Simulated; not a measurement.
# Ta, r2SCAN: a self-consistent calculation at fixed positions

Program: an electronic-structure code (development build), plane waves with its own PAW datasets. The system is an isolated atom, molecule or cluster in a periodic box.

## Input

Lengths are in Å, energies in eV and positions fractional. Keys for the starting density, mixing and convergence are left out.

```yaml
crystal:
  lattice:
    - [11.659033, 0.0, 0.0]
    - [0.0, 11.488607, 0.0]
    - [0.0, 0.0, 10.992769]
  atoms:
    - { symbol: Ta, position: [0.5, 0.5, 0.5], spin: 3.0 }
kpoints:
  mp_grid: { grid: [1, 1, 1], shift: [0.0, 0.0, 0.0] }
magnetization:
  spin_polarized: true
scf:
  occupations: { method: fermi_dirac }
hamiltonian:
  pseudopotentials: { kind: paw }
  xc: r2scan
basis:
  ecutwfc: 500
```

## Result

- Free energy: -9936.3645 eV per cell, -9936.3645 eV per atom (its zero depends on the PAW datasets)
- Energy extrapolated to zero smearing: -9936.3628 eV per cell
- Valence electrons: 13
- k-points at the start of the run: 1 (the crystal's symmetry wasn't imposed)
- Spin: collinear
- Total spin moment of the cell: about 3.0 μB

Electrons near each atom are the smooth valence density's integral over a sphere (radii in Å: Ta 1.40). The spheres may overlap, only waves up to 11 Å⁻¹ are summed, and the values aren't ionic charges. The spin moments are the program's own, from other spheres that don't overlap.

| Atom | Electrons | Spin moment, μB |
|---|---|---|
| Ta 1 | 10.74 | 3.00 |

Long-wave Fourier components of the smooth valence density, as its integral over the cell times exp(-iG·r), in electrons:

| h k l | d, Å | Re | Im |
|---|---|---|---|
| 1 0 0 | 11.659 | -12.3 | 0.00 |
| 0 1 0 | 11.489 | -12.2 | 0.00 |
| 0 0 1 | 10.993 | -12.2 | 0.00 |
| 1 1 0 | 8.183 | 11.6 | 0.00 |
| 1 -1 0 | 8.183 | 11.6 | 0.00 |
| 1 0 1 | 7.998 | 11.5 | 0.00 |
| 1 0 -1 | 7.998 | 11.5 | 0.00 |
| 0 1 1 | 7.943 | 11.5 | 0.00 |
| 0 1 -1 | 7.943 | 11.5 | 0.00 |
| 1 1 1 | 6.564 | -10.9 | 0.00 |
| 1 1 -1 | 6.564 | -10.9 | 0.00 |
| 1 -1 1 | 6.564 | -10.9 | 0.00 |
| 1 -1 -1 | 6.564 | -10.9 | 0.00 |
| 2 0 0 | 5.830 | 10.4 | 0.00 |

This state isn't known to be the ground state.
